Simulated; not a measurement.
# Mn2N2, r2SCAN: a self-consistent calculation at fixed positions

Program: an electronic-structure code (development build), plane waves with its own PAW datasets. The cell is a known structure type with other elements put in, at an estimated volume. It was generated, and needn't be a real material.

## Input

Lengths are in Å, energies in eV and positions fractional. Keys for the starting density, mixing and convergence are left out.

```yaml
crystal:
  lattice:
    - [4.18980589, 2.09490295, 2.09490295]
    - [2.09490295, 4.18980589, 2.09490295]
    - [2.09490295, 2.09490295, 4.18980589]
  atoms:
    - { symbol: Mn, position: [0.0, 0.0, 0.0], spin: 4.0 }
    - { symbol: Mn, position: [0.5, 0.5, 0.5], spin: 4.0 }
    - { symbol: "N", position: [0.25, 0.25, 0.25] }
    - { symbol: "N", position: [0.75, 0.75, 0.75] }
kpoints:
  mp_grid: { grid: [7, 7, 7], shift: [0.0, 0.0, 0.0] }
magnetization:
  spin_polarized: true
scf:
  occupations: { method: fermi_dirac }
hamiltonian:
  pseudopotentials: { kind: paw }
  xc: r2scan
basis:
  ecutwfc: 500
```

## Result

- Free energy: -8579.7579 eV per cell, -2144.9395 eV per atom (its zero depends on the PAW datasets)
- Energy extrapolated to zero smearing: -8579.7314 eV per cell
- Valence electrons: 40
- k-points at the start of the run: 44
- Spin: collinear
- Total spin moment of the cell: about 7.3 μB

Electrons near each atom are the smooth valence density's integral over a sphere (radii in Å: Mn 1.40, N 1.02). The spheres may overlap, only waves up to 11 Å⁻¹ are summed, and the values aren't ionic charges. The spin moments are the program's own, from other spheres that don't overlap.

| Atom | Electrons | Spin moment, μB |
|---|---|---|
| Mn 1 | 14.89 | 3.31 |
| Mn 2 | 14.89 | 3.31 |
| N 3 | 5.00 | 0.02 |
| N 4 | 5.00 | 0.02 |

Long-wave Fourier components of the smooth valence density, as its integral over the cell times exp(-iG·r), in electrons:

| h k l | d, Å | Re | Im |
|---|---|---|---|
| 2 2 2 | 2.419 | 12.3 | 0.00 |
| 0 1 1 | 2.419 | 12.2 | 0.00 |
| 1 0 1 | 2.419 | 12.2 | 0.00 |
| 1 1 0 | 2.419 | 12.2 | 0.00 |
| 2 1 1 | 2.095 | 20.2 | 0.00 |
| 1 1 2 | 2.095 | 20.2 | 0.00 |
| 1 2 1 | 2.095 | 20.2 | 0.00 |
| 2 3 3 | 1.481 | 12.2 | 0.00 |
| 3 2 3 | 1.481 | 12.2 | 0.00 |
| 3 3 2 | 1.481 | 12.2 | 0.00 |
| 0 1 -1 | 1.481 | 12.2 | 0.00 |
| 1 0 -1 | 1.481 | 12.2 | 0.00 |
| 1 -1 0 | 1.481 | 12.2 | 0.00 |
| 4 3 3 | 1.263 | 6.61 | 0.00 |

This state isn't known to be the ground state.
